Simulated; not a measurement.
# Sb3V2Ru, PBEsol: a self-consistent calculation at fixed positions

Program: an electronic-structure code (development build), plane waves with its own PAW datasets. The cell is a known structure type with other elements put in, at an estimated volume. It was generated, and needn't be a real material.

## Input

Lengths are in Å, energies in eV and positions fractional. Keys for the starting density, mixing and convergence are left out.

```yaml
crystal:
  lattice:
    - [3.927359, 0.0, 0.0]
    - [0.0, 3.927359, 0.0]
    - [0.0, 0.0, 8.652341]
  atoms:
    - { symbol: Sb, position: [0.0, 0.5, 0.3835] }
    - { symbol: Sb, position: [0.5, 0.0, 0.6165] }
    - { symbol: V, position: [0.0, 0.5, 0.7315] }
    - { symbol: V, position: [0.5, 0.0, 0.2685] }
    - { symbol: Sb, position: [0.5, 0.5, 0.0] }
    - { symbol: Ru, position: [0.0, 0.0, 0.0] }
kpoints:
  mp_grid: { grid: [5, 5, 2], shift: [0.5, 0.5, 0.0] }
magnetization:
  spin_polarized: false
scf:
  occupations: { method: fermi_dirac }
  lower_state_search: "off"
hamiltonian:
  pseudopotentials: { kind: paw }
  xc: pbesol
basis:
  ecutwfc: 420
```

## Result

- Free energy: -30809.2469 eV per cell, -5134.8745 eV per atom (its zero depends on the PAW datasets)
- Energy extrapolated to zero smearing: -30809.1136 eV per cell
- Valence electrons: 87
- k-points at the start of the run: 12
- Spin: not polarised

Electrons near each atom are the smooth valence density's integral over a sphere (radii in Å: Sb 1.40, V 1.40, Ru 1.40). The spheres may overlap, only waves up to 11 Å⁻¹ are summed, and the values aren't ionic charges.

| Atom | Electrons |
|---|---|
| Sb 1 | 13.05 |
| Sb 2 | 13.05 |
| V 3 | 11.79 |
| V 4 | 11.79 |
| Sb 5 | 13.15 |
| Ru 6 | 14.93 |

Long-wave Fourier components of the smooth valence density, as its integral over the cell times exp(-iG·r), in electrons:

| h k l | d, Å | Re | Im |
|---|---|---|---|
| 0 0 1 | 8.652 | 5.37 | 0.00 |
| 0 0 2 | 4.326 | 6.20 | 0.00 |
| 0 1 0 | 3.927 | 1.13 | 0.00 |
| 1 0 0 | 3.927 | 1.13 | 0.00 |
| 0 1 1 | 3.576 | 1.04 | -4.92 |
| 0 1 -1 | 3.576 | 1.04 | 4.92 |
| 1 0 1 | 3.576 | 1.04 | 4.92 |
| 1 0 -1 | 3.576 | 1.04 | -4.92 |
| 0 1 2 | 2.908 | 0.72 | -13.4 |
| 0 1 -2 | 2.908 | 0.72 | 13.4 |
| 1 0 2 | 2.908 | 0.72 | 13.4 |
| 1 0 -2 | 2.908 | 0.72 | -13.4 |
| 0 0 3 | 2.884 | 33.3 | 0.00 |
| 1 1 0 | 2.777 | -14.9 | 0.00 |

This state isn't known to be the ground state.
